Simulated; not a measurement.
# AuLi2Sb, PBEsol +U with spin-orbit coupling: a self-consistent calculation at fixed positions

Program: an electronic-structure code (development build), plane waves with its own PAW datasets. The cell matches entry 1510216 of the Crystallography Open Database, at 0.999 times its volume per atom.

## Input

Lengths are in Å, energies in eV and positions fractional. Keys for the starting density, mixing and convergence are left out.

```yaml
crystal:
  lattice:
    - [0.0, 3.219335, 3.219335]
    - [3.219335, 0.0, 3.219335]
    - [3.219335, 3.219335, 0.0]
  atoms:
    - { symbol: Au, position: [0.75, 0.75, 0.75] }
    - { symbol: Li, position: [0.5, 0.5, 0.5] }
    - { symbol: Sb, position: [0.0, 0.0, 0.0] }
    - { symbol: Li, position: [0.25, 0.25, 0.25] }
kpoints:
  mp_grid: { grid: [5, 5, 5], shift: [0.0, 0.0, 0.0] }
magnetization:
  noncollinear: true
  spin_orbit: true
scf:
  occupations: { method: fermi_dirac, width: 0.0828 }
hamiltonian:
  pseudopotentials: { kind: paw_fr }
  xc: pbesol
  hubbard:
    projectors: all-electron-ortho-atomic
    sites: [{ species: Au, l: d, u_eff: 2.93 }]
basis:
  ecutwfc: 420
```

## Result

- Free energy: -19862.1054 eV per cell, -4965.5263 eV per atom (its zero depends on the PAW datasets)
- Energy extrapolated to zero smearing: -19862.0990 eV per cell
- Valence electrons: 40
- k-points at the start of the run: 10
- Spin: spinor wavefunctions, with every site's spin moment under 0.01 μB

Electrons near each atom are the smooth valence density's integral over a sphere (radii in Å: Au 1.40, Li 1.40, Sb 1.40). The spheres may overlap, only waves up to 11 Å⁻¹ are summed, and the values aren't ionic charges.

| Atom | Electrons |
|---|---|
| Au 1 | 17.98 |
| Li 2 | 2.74 |
| Sb 3 | 13.26 |
| Li 4 | 2.77 |

Eigenvalues of the Hubbard occupation matrices (spin and orbital together):

- Au 1 5d: 0.97 0.97 0.97 0.97 0.97 0.97 0.99 0.99 0.99 0.99

Long-wave Fourier components of the smooth valence density, as its integral over the cell times exp(-iG·r), in electrons:

| h k l | d, Å | Re | Im |
|---|---|---|---|
| 0 0 1 | 3.717 | 8.33 | 11.7 |
| 0 1 0 | 3.717 | 8.33 | 11.7 |
| 1 0 0 | 3.717 | 8.33 | 11.7 |
| 1 1 1 | 3.717 | 8.33 | -11.7 |
| 0 1 1 | 3.219 | -3.02 | 0.00 |
| 1 0 1 | 3.219 | -3.02 | 0.00 |
| 1 1 0 | 3.219 | -3.02 | 0.00 |
| 0 1 -1 | 2.276 | 18.5 | 0.00 |
| 1 0 -1 | 2.276 | 18.5 | 0.00 |
| 1 1 2 | 2.276 | 18.5 | 0.00 |
| 1 2 1 | 2.276 | 18.5 | 0.00 |
| 1 -1 0 | 2.276 | 18.5 | 0.00 |
| 2 1 1 | 2.276 | 18.5 | 0.00 |
| 0 1 2 | 1.941 | 4.15 | -5.16 |

This state isn't known to be the ground state.
